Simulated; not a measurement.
# Sm, a composed functional: a self-consistent calculation at fixed positions

Program: an electronic-structure code (development build), plane waves with its own PAW datasets. The system is an isolated atom, molecule or cluster in a periodic box.

## Input

Lengths are in Å, energies in eV and positions fractional. Keys for the starting density, mixing and convergence are left out.

```yaml
crystal:
  lattice:
    - [10.138242, 0.0, 0.0]
    - [0.0, 10.098073, 0.0]
    - [0.0, 0.0, 10.645109]
  atoms:
    - { symbol: Sm, position: [0.5, 0.5, 0.5], spin: 6.0 }
kpoints:
  mp_grid: { grid: [1, 1, 1], shift: [0.0, 0.0, 0.0] }
magnetization:
  spin_polarized: true
scf:
  occupations: { method: gaussian, width: 0.092 }
hamiltonian:
  pseudopotentials: { kind: paw }
  xc: { exchange: r2scan, correlation: pbe }
basis:
  ecutwfc: 500
```

## Result

- Free energy: -8254.0835 eV per cell, -8254.0835 eV per atom (its zero depends on the PAW datasets)
- Energy extrapolated to zero smearing: -8254.0835 eV per cell
- Valence electrons: 16
- k-points at the start of the run: 1
- Spin: collinear
- Total spin moment of the cell: about 6.0 μB

Electrons near each atom are the smooth valence density's integral over a sphere (radii in Å: Sm 1.40). The spheres may overlap, only waves up to 11 Å⁻¹ are summed, and the values aren't ionic charges. The spin moments are the program's own, from other spheres that don't overlap.

| Atom | Electrons | Spin moment, μB |
|---|---|---|
| Sm 1 | 13.62 | 6.01 |

Long-wave Fourier components of the smooth valence density, as its integral over the cell times exp(-iG·r), in electrons:

| h k l | d, Å | Re | Im |
|---|---|---|---|
| 0 0 1 | 10.645 | -14.9 | 0.00 |
| 1 0 0 | 10.138 | -14.7 | 0.00 |
| 0 1 0 | 10.098 | -14.7 | 0.00 |
| 1 0 1 | 7.341 | 13.8 | 0.00 |
| 1 0 -1 | 7.341 | 13.8 | 0.00 |
| 0 1 1 | 7.326 | 13.8 | 0.00 |
| 0 1 -1 | 7.326 | 13.8 | 0.00 |
| 1 1 0 | 7.155 | 13.7 | 0.00 |
| 1 -1 0 | 7.155 | 13.7 | 0.00 |
| 1 1 1 | 5.938 | -13.0 | 0.00 |
| 1 1 -1 | 5.938 | -13.0 | 0.00 |
| 1 -1 1 | 5.938 | -13.0 | 0.00 |
| 1 -1 -1 | 5.938 | -13.0 | 0.00 |
| 0 0 2 | 5.323 | 12.5 | 0.00 |

This state isn't known to be the ground state.
